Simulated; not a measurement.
# KB3Fe, LDA: a self-consistent calculation at fixed positions

Program: an electronic-structure code (development build), plane waves with its own PAW datasets. The cell is a known structure type with other elements put in, at an estimated volume. It was generated, and needn't be a real material.

## Input

Lengths are in Å, energies in eV and positions fractional. Keys for the starting density, mixing and convergence are left out.

```yaml
crystal:
  lattice:
    - [3.810019, 0.0, 0.0]
    - [0.0, 3.810019, 0.0]
    - [0.0, 0.0, 3.810019]
  atoms:
    - { symbol: K, position: [0.0, 0.0, 0.0] }
    - { symbol: B, position: [0.0, 0.5, 0.5] }
    - { symbol: B, position: [0.5, 0.0, 0.5] }
    - { symbol: B, position: [0.5, 0.5, 0.0] }
    - { symbol: Fe, position: [0.5, 0.5, 0.5] }
kpoints:
  mp_grid: { grid: [5, 5, 5], shift: [0.0, 0.0, 0.0] }
magnetization:
  spin_polarized: false
scf:
  occupations: { method: fermi_dirac }
  lower_state_search: "off"
hamiltonian:
  pseudopotentials: { kind: paw }
  xc: lda
basis:
  ecutwfc: 420
```

## Result

- Free energy: -6362.5699 eV per cell, -1272.5140 eV per atom (its zero depends on the PAW datasets)
- Energy extrapolated to zero smearing: -6362.5604 eV per cell
- Valence electrons: 34
- k-points at the start of the run: 10
- Spin: not polarised

Electrons near each atom are the smooth valence density's integral over a sphere (radii in Å: K 1.40, B 1.15, Fe 1.40). The spheres may overlap, only waves up to 11 Å⁻¹ are summed, and the values aren't ionic charges.

| Atom | Electrons |
|---|---|
| K 1 | 8.22 |
| B 2 | 2.77 |
| B 3 | 2.77 |
| B 4 | 2.77 |
| Fe 5 | 17.52 |

Long-wave Fourier components of the smooth valence density, as its integral over the cell times exp(-iG·r), in electrons:

| h k l | d, Å | Re | Im |
|---|---|---|---|
| 0 0 1 | 3.810 | -8.68 | 0.00 |
| 0 1 0 | 3.810 | -8.68 | 0.00 |
| 1 0 0 | 3.810 | -8.68 | 0.00 |
| 0 1 1 | 2.694 | 14.3 | 0.00 |
| 0 1 -1 | 2.694 | 14.3 | 0.00 |
| 1 0 1 | 2.694 | 14.3 | 0.00 |
| 1 0 -1 | 2.694 | 14.3 | 0.00 |
| 1 1 0 | 2.694 | 14.3 | 0.00 |
| 1 -1 0 | 2.694 | 14.3 | 0.00 |
| 1 1 1 | 2.200 | -3.70 | 0.00 |
| 1 1 -1 | 2.200 | -3.70 | 0.00 |
| 1 -1 1 | 2.200 | -3.70 | 0.00 |
| 1 -1 -1 | 2.200 | -3.70 | 0.00 |
| 0 0 2 | 1.905 | 11.4 | 0.00 |

This state isn't known to be the ground state.
